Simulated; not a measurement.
# AsAl, a composed functional: a self-consistent calculation at fixed positions

Program: an electronic-structure code (development build), plane waves with its own PAW datasets. The cell is a known structure type with other elements put in, at an estimated volume. It was generated, and needn't be a real material.

## Input

Lengths are in Å, energies in eV and positions fractional. Keys for the starting density, mixing and convergence are left out.

```yaml
crystal:
  lattice:
    - [0.0, 2.718029, 2.718029]
    - [2.718029, 0.0, 2.718029]
    - [2.718029, 2.718029, 0.0]
  atoms:
    - { symbol: As, position: [0.25, 0.25, 0.25] }
    - { symbol: Al, position: [0.0, 0.0, 0.0] }
kpoints:
  mp_grid: { grid: [4, 4, 4], shift: [0, 0, 0] }
magnetization:
  spin_polarized: false
scf:
  occupations: { method: fermi_dirac }
hamiltonian:
  pseudopotentials: { kind: paw }
  xc:
    exchange: hjs_pbesol
    correlation: pbesol
    exx: { coeff: 0.153, omega: 0.219 }
basis:
  ecutwfc: 420
```

## Result

The hybrid ran on the mesh above. Its free energy and density were then corrected to a 6×6×6 mesh, by adding the change that a PBEsol run showed between the two meshes.

- Free energy: -5349.1748 eV per cell, -2674.5874 eV per atom (its zero depends on the PAW datasets)
- Valence electrons: 18
- k-points at the start of the run: 8
- Spin: not polarised

Electrons near each atom are the smooth valence density's integral over a sphere (radii in Å: As 1.40, Al 1.40). The spheres may overlap, only waves up to 11 Å⁻¹ are summed, and the values aren't ionic charges.

| Atom | Electrons |
|---|---|
| As 1 | 14.54 |
| Al 2 | 2.48 |

Long-wave Fourier components of the smooth valence density, as its integral over the cell times exp(-iG·r), in electrons:

| h k l | d, Å | Re | Im |
|---|---|---|---|
| 0 0 1 | 3.139 | 0.59 | -10.5 |
| 0 1 0 | 3.139 | 0.59 | -10.5 |
| 1 0 0 | 3.139 | 0.59 | -10.5 |
| 1 1 1 | 3.139 | 0.59 | 10.5 |
| 0 1 1 | 2.718 | -9.14 | 0.00 |
| 1 0 1 | 2.718 | -9.14 | 0.00 |
| 1 1 0 | 2.718 | -9.14 | 0.00 |
| 0 1 -1 | 1.922 | 6.70 | 0.00 |
| 1 0 -1 | 1.922 | 6.70 | 0.00 |
| 1 1 2 | 1.922 | 6.70 | 0.00 |
| 1 2 1 | 1.922 | 6.70 | 0.00 |
| 1 -1 0 | 1.922 | 6.70 | 0.00 |
| 2 1 1 | 1.922 | 6.70 | 0.00 |
| 1 1 -1 | 1.639 | -0.20 | -5.61 |

This state isn't known to be the ground state.
